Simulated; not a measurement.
# Ir4Sb8, r2SCAN: a self-consistent calculation at fixed positions

Program: an electronic-structure code (development build), plane waves with its own PAW datasets. The cell is a known structure type with other elements put in, then strained and with its atoms displaced. It was generated, and needn't be a real material.

## Input

Lengths are in Å, energies in eV and positions fractional. Keys for the starting density, mixing and convergence are left out.

```yaml
crystal:
  lattice:
    - [6.305848, -0.001805, -0.002163]
    - [-0.001805, 6.317376, -0.001859]
    - [-0.002163, -0.001859, 6.316852]
  atoms:
    - { symbol: Ir, position: [0.997361, 0.998135, 0.000626] }
    - { symbol: Ir, position: [0.4971, 0.995268, 0.499978] }
    - { symbol: Ir, position: [0.495034, 0.493856, 0.993817] }
    - { symbol: Ir, position: [0.001469, 0.496209, 0.506751] }
    - { symbol: Sb, position: [0.368455, 0.374408, 0.375633] }
    - { symbol: Sb, position: [0.136709, 0.62487, 0.863167] }
    - { symbol: Sb, position: [0.860284, 0.13744, 0.640143] }
    - { symbol: Sb, position: [0.62535, 0.867072, 0.134997] }
    - { symbol: Sb, position: [0.634119, 0.630907, 0.629598] }
    - { symbol: Sb, position: [0.874129, 0.367679, 0.125847] }
    - { symbol: Sb, position: [0.132207, 0.865514, 0.355301] }
    - { symbol: Sb, position: [0.367769, 0.133514, 0.885349] }
kpoints:
  mp_grid: { grid: [3, 3, 3], shift: [0.0, 0.5, 0.5] }
magnetization:
  spin_polarized: false
scf:
  occupations: { method: gaussian, width: 0.0203 }
  lower_state_search: "off"
hamiltonian:
  pseudopotentials: { kind: paw }
  xc: r2scan
basis:
  ecutwfc: 500
```

## Result

- Free energy: -99790.3951 eV per cell, -8315.8663 eV per atom (its zero depends on the PAW datasets)
- Energy extrapolated to zero smearing: -99790.3946 eV per cell
- Valence electrons: 188
- k-points at the start of the run: 14
- Spin: not polarised

Electrons near each atom are the smooth valence density's integral over a sphere (radii in Å: Ir 1.40, Sb 1.40). The spheres may overlap, only waves up to 11 Å⁻¹ are summed, and the values aren't ionic charges.

| Atom | Electrons |
|---|---|
| Ir 1 | 16.35 |
| Ir 2 | 16.29 |
| Ir 3 | 16.35 |
| Ir 4 | 16.35 |
| Sb 5 | 13.27 |
| Sb 6 | 13.32 |
| Sb 7 | 13.26 |
| Sb 8 | 13.28 |
| Sb 9 | 13.30 |
| Sb 10 | 13.25 |
| Sb 11 | 13.26 |
| Sb 12 | 13.31 |

Long-wave Fourier components of the smooth valence density, as the integral over the cell of the density times exp(-iG·r), in electrons:

| h k l | d, Å | Re | Im |
|---|---|---|---|
| 0 1 0 | 6.317 | -1.47 | -0.63 |
| 0 0 1 | 6.317 | 1.58 | 0.66 |
| 1 0 0 | 6.306 | -0.68 | -1.08 |
| 0 1 -1 | 4.468 | 0.29 | 1.15 |
| 0 1 1 | 4.466 | 3.28 | -4.35 |
| 1 0 -1 | 4.464 | 2.31 | -1.43 |
| 1 -1 0 | 4.464 | -1.37 | 2.01 |
| 1 1 0 | 4.462 | -0.19 | 0.37 |
| 1 0 1 | 4.461 | -0.79 | -0.67 |
| 1 1 -1 | 3.646 | 22.5 | 0.21 |
| 1 -1 -1 | 3.646 | 23.2 | -0.42 |
| 1 -1 1 | 3.646 | 20.6 | -1.49 |
| 1 1 1 | 3.643 | 20.9 | 1.11 |
| 0 2 0 | 3.159 | 36.2 | 2.22 |

This state isn't known to be the ground state.
